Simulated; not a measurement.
# K2F8Br2, PBE: a self-consistent calculation at fixed positions

Program: an electronic-structure code (development build), plane waves with its own PAW datasets. The cell is strained, with displaced atoms. It was generated, and needn't be a real material.

## Input

Lengths are in Å, energies in eV and positions fractional. Keys for the starting density, mixing and convergence are left out.

```yaml
crystal:
  lattice:
    - [0.005556, 6.088693, 0.005418]
    - [6.010524, 0.005556, 0.03823]
    - [2.973652, 3.042251, -5.385372]
  atoms:
    - { symbol: K, position: [0.240013, 0.251796, 0.49214] }
    - { symbol: K, position: [0.758603, 0.730887, 0.515495] }
    - { symbol: F, position: [0.765587, 0.295126, 0.756799] }
    - { symbol: F, position: [0.262063, 0.434169, 0.784208] }
    - { symbol: F, position: [0.471277, 0.96776, 0.760127] }
    - { symbol: F, position: [0.970241, 0.778182, 0.749652] }
    - { symbol: F, position: [0.736951, 0.513137, 0.248716] }
    - { symbol: F, position: [0.210589, 0.743855, 0.259511] }
    - { symbol: F, position: [0.035703, 0.237098, 0.234569] }
    - { symbol: F, position: [0.53609, 0.048897, 0.25267] }
    - { symbol: Br, position: [0.485348, 0.984366, 0.037773] }
    - { symbol: Br, position: [0.991623, 0.521706, 0.001487] }
kpoints:
  mp_grid: { grid: [4, 4, 4], shift: [0.5, 0.5, 0.5] }
magnetization:
  spin_polarized: false
scf:
  occupations: { method: fermi_dirac }
  lower_state_search: "off"
hamiltonian:
  pseudopotentials: { kind: paw }
  xc: pbe
basis:
  ecutwfc: 420
```

## Result

- Free energy: -15104.9368 eV per cell, -1258.7447 eV per atom (its zero depends on the PAW datasets)
- Energy extrapolated to zero smearing: -15104.9368 eV per cell
- Valence electrons: 88
- k-points at the start of the run: 32
- Spin: not polarised

Electrons near each atom are the smooth valence density's integral over a sphere (radii in Å: K 1.40, F 0.96, Br 1.40). The spheres may overlap, only waves up to 11 Å⁻¹ are summed, and the values aren't ionic charges.

| Atom | Electrons |
|---|---|
| K 1 | 7.85 |
| K 2 | 7.88 |
| F 3 | 6.66 |
| F 4 | 6.69 |
| F 5 | 6.65 |
| F 6 | 6.74 |
| F 7 | 6.80 |
| F 8 | 6.76 |
| F 9 | 6.71 |
| F 10 | 6.71 |
| Br 11 | 6.88 |
| Br 12 | 7.38 |

Long-wave Fourier components of the smooth valence density, as its integral over the cell times exp(-iG·r), in electrons:

| h k l | d, Å | Re | Im |
|---|---|---|---|
| 0 0 1 | 5.407 | -2.30 | -0.70 |
| 1 0 0 | 5.309 | 2.07 | 0.04 |
| 1 0 1 | 5.301 | -1.65 | -0.99 |
| 0 1 0 | 5.282 | -1.19 | -1.69 |
| 0 1 1 | 5.225 | -1.48 | -1.92 |
| 1 1 1 | 4.281 | -11.0 | -0.56 |
| 1 -1 0 | 4.273 | -11.9 | -4.61 |
| 1 1 0 | 3.373 | -19.5 | -1.02 |
| 1 -1 1 | 3.365 | -16.9 | 4.43 |
| 1 -1 -1 | 3.340 | -16.0 | -1.27 |
| 1 1 2 | 3.340 | -18.1 | 1.04 |
| 0 1 -1 | 3.109 | 0.69 | 0.03 |
| 1 0 -1 | 3.104 | 0.38 | -0.74 |
| 1 0 2 | 3.099 | 3.75 | -1.61 |

This state isn't known to be the ground state.
